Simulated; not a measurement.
# Br8Pa2, PBE: a self-consistent calculation at fixed positions

Program: an electronic-structure code (development build), plane waves with its own PAW datasets. The cell is strained, with displaced atoms. It was generated, and needn't be a real material.

## Input

Lengths are in Å, energies in eV and positions fractional. Keys for the starting density, mixing and convergence are left out.

```yaml
crystal:
  lattice:
    - [-4.533019, 4.642527, 3.897969]
    - [4.544264, -4.580608, 3.841775]
    - [4.631593, 4.679182, -3.829304]
  atoms:
    - { symbol: Br, position: [0.395101, 0.794622, 0.544274] }
    - { symbol: Br, position: [0.825744, 0.753489, 0.467404] }
    - { symbol: Br, position: [0.729065, 0.791575, 0.953992] }
    - { symbol: Br, position: [0.767786, 0.350297, 0.079531] }
    - { symbol: Br, position: [0.694139, 0.214016, 0.467209] }
    - { symbol: Br, position: [0.247381, 0.660331, 0.941151] }
    - { symbol: Br, position: [0.318576, 0.150934, 0.091862] }
    - { symbol: Br, position: [0.170991, 0.213544, 0.510617] }
    - { symbol: Pa, position: [0.156278, 0.885879, 0.235426] }
    - { symbol: Pa, position: [0.937326, 0.128304, 0.734182] }
kpoints:
  mp_grid: { grid: [3, 3, 3], shift: [0.0, 0.0, 0.5] }
magnetization:
  spin_polarized: false
scf:
  occupations: { method: fermi_dirac }
  lower_state_search: "off"
hamiltonian:
  pseudopotentials: { kind: paw }
  xc: pbe
basis:
  ecutwfc: 420
```

## Result

- Free energy: -49572.4849 eV per cell, -4957.2485 eV per atom (its zero depends on the PAW datasets)
- Energy extrapolated to zero smearing: -49572.1790 eV per cell
- Valence electrons: 82
- k-points at the start of the run: 14
- Spin: not polarised

Electrons near each atom are the smooth valence density's integral over a sphere (radii in Å: Br 1.40, Pa 1.40). The spheres may overlap, only waves up to 11 Å⁻¹ are summed, and the values aren't ionic charges.

| Atom | Electrons |
|---|---|
| Br 1 | 6.06 |
| Br 2 | 6.19 |
| Br 3 | 6.03 |
| Br 4 | 6.02 |
| Br 5 | 6.10 |
| Br 6 | 6.09 |
| Br 7 | 6.26 |
| Br 8 | 6.23 |
| Pa 9 | 9.70 |
| Pa 10 | 9.66 |

Long-wave Fourier components of the smooth valence density, as its integral over the cell times exp(-iG·r), in electrons:

| h k l | d, Å | Re | Im |
|---|---|---|---|
| 0 0 1 | 6.609 | -1.89 | -2.63 |
| 1 -1 0 | 6.469 | 0.72 | -1.56 |
| 1 0 0 | 5.999 | 10.6 | -1.72 |
| 0 1 0 | 5.923 | 16.3 | 0.67 |
| 0 1 -1 | 5.909 | -9.68 | 4.45 |
| 1 0 -1 | 5.908 | 6.42 | -5.05 |
| 1 -1 1 | 4.660 | -23.6 | -0.73 |
| 1 -1 -1 | 4.587 | 19.1 | -8.11 |
| 1 1 -1 | 3.869 | 0.16 | 1.13 |
| 1 0 1 | 3.708 | -6.22 | 0.62 |
| 0 1 1 | 3.672 | -1.68 | 1.35 |
| 0 1 -2 | 3.662 | 1.24 | 5.74 |
| 2 -1 0 | 3.655 | 3.32 | 2.51 |
| 1 0 -2 | 3.644 | -5.77 | 4.47 |

This state isn't known to be the ground state.
